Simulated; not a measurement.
# KCa15S16, r2SCAN: a self-consistent calculation at fixed positions

Program: an electronic-structure code (development build), plane waves with its own PAW datasets. The cell is a crystal's, with a point defect. It was generated, and needn't be a real material.

## Input

Lengths are in Å, energies in eV and positions fractional. Keys for the starting density, mixing and convergence are left out.

```yaml
crystal:
  lattice:
    - [-5.71575532, 5.71575532, 5.71575532]
    - [5.71575532, -5.71575532, 5.71575532]
    - [5.71575532, 5.71575532, -5.71575532]
  atoms:
    - { symbol: K, position: [0.0, 0.0, 0.0] }
    - { symbol: Ca, position: [0.0, 0.25, 0.75] }
    - { symbol: Ca, position: [0.0, 0.5, 0.5] }
    - { symbol: Ca, position: [0.0, 0.75, 0.25] }
    - { symbol: Ca, position: [0.25, 0.0, 0.75] }
    - { symbol: Ca, position: [0.25, 0.25, 0.5] }
    - { symbol: Ca, position: [0.25, 0.5, 0.25] }
    - { symbol: Ca, position: [0.25, 0.75, 0.0] }
    - { symbol: Ca, position: [0.5, 0.0, 0.5] }
    - { symbol: Ca, position: [0.5, 0.25, 0.25] }
    - { symbol: Ca, position: [0.5, 0.5, 0.0] }
    - { symbol: Ca, position: [0.5, 0.75, 0.75] }
    - { symbol: Ca, position: [0.75, 0.0, 0.25] }
    - { symbol: Ca, position: [0.75, 0.25, 0.0] }
    - { symbol: Ca, position: [0.75, 0.5, 0.75] }
    - { symbol: Ca, position: [0.75, 0.75, 0.5] }
    - { symbol: S, position: [0.5, 0.5, 0.5] }
    - { symbol: S, position: [0.5, 0.75, 0.25] }
    - { symbol: S, position: [0.5, 0.0, 0.0] }
    - { symbol: S, position: [0.5, 0.25, 0.75] }
    - { symbol: S, position: [0.75, 0.5, 0.25] }
    - { symbol: S, position: [0.747434964, 0.747434964, 0.0], spin: 0.1667 }
    - { symbol: S, position: [0.747434964, 0.0, 0.747434964], spin: 0.1667 }
    - { symbol: S, position: [0.75, 0.25, 0.5] }
    - { symbol: S, position: [0.0, 0.5, 0.0] }
    - { symbol: S, position: [0.0, 0.747434964, 0.747434964], spin: 0.1667 }
    - { symbol: S, position: [0.0, 0.0, 0.5] }
    - { symbol: S, position: [0.0, 0.252565036, 0.252565036], spin: 0.1667 }
    - { symbol: S, position: [0.25, 0.5, 0.75] }
    - { symbol: S, position: [0.25, 0.75, 0.5] }
    - { symbol: S, position: [0.252565036, 0.0, 0.252565036], spin: 0.1667 }
    - { symbol: S, position: [0.252565036, 0.252565036, 0.0], spin: 0.1667 }
kpoints:
  mp_grid: { grid: [3, 3, 3], shift: [0.5, 0.5, 0.5] }
magnetization:
  spin_polarized: true
scf:
  occupations: { method: fermi_dirac }
hamiltonian:
  pseudopotentials: { kind: paw }
  xc: r2scan
basis:
  ecutwfc: 500
```

## Result

- Free energy: -43435.0898 eV per cell, -1357.3466 eV per atom (its zero depends on the PAW datasets)
- Energy extrapolated to zero smearing: -43434.9761 eV per cell
- Valence electrons: 255
- k-points at the start of the run: 4
- Spin: collinear, with every site's spin moment under 0.01 μB

Electrons near each atom are the smooth valence density's integral over a sphere (radii in Å: K 1.40, Ca 1.40, S 1.32). The spheres may overlap, only waves up to 11 Å⁻¹ are summed, and the values aren't ionic charges.

| Atom | Electrons |
|---|---|
| K 1 | 7.99 |
| Ca 2 | 8.42 |
| Ca 3 | 8.44 |
| Ca 4 | 8.42 |
| Ca 5 | 8.42 |
| Ca 6 | 8.42 |
| Ca 7 | 8.42 |
| Ca 8 | 8.42 |
| Ca 9 | 8.44 |
| Ca 10 | 8.42 |
| Ca 11 | 8.44 |
| Ca 12 | 8.42 |
| Ca 13 | 8.42 |
| Ca 14 | 8.42 |
| Ca 15 | 8.42 |
| Ca 16 | 8.42 |
| S 17 | 5.41 |
| S 18 | 5.41 |
| S 19 | 5.41 |
| S 20 | 5.41 |
| S 21 | 5.41 |
| S 22 | 5.39 |
| S 23 | 5.39 |
| S 24 | 5.41 |
| S 25 | 5.41 |
| S 26 | 5.39 |
| S 27 | 5.41 |
| S 28 | 5.39 |
| S 29 | 5.41 |
| S 30 | 5.41 |
| S 31 | 5.39 |
| S 32 | 5.39 |

Long-wave Fourier components of the smooth valence density, as its integral over the cell times exp(-iG·r), in electrons:

| h k l | d, Å | Re | Im |
|---|---|---|---|
| 0 0 1 | 8.083 | -1.12 | 0.00 |
| 0 1 0 | 8.083 | -1.12 | 0.00 |
| 0 1 -1 | 8.083 | -1.12 | 0.00 |
| 1 0 0 | 8.083 | -1.12 | 0.00 |
| 1 0 -1 | 8.083 | -1.12 | 0.00 |
| 1 -1 0 | 8.083 | -1.12 | 0.00 |
| 1 1 -1 | 5.716 | -0.57 | 0.00 |
| 1 -1 1 | 5.716 | -0.57 | 0.00 |
| 1 -1 -1 | 5.716 | -0.57 | 0.00 |
| 0 1 1 | 4.667 | -0.93 | 0.00 |
| 0 1 -2 | 4.667 | -0.93 | 0.00 |
| 0 2 -1 | 4.667 | -0.93 | 0.00 |
| 1 0 1 | 4.667 | -0.93 | 0.00 |
| 1 1 0 | 4.667 | -0.93 | 0.00 |

This state isn't known to be the ground state.
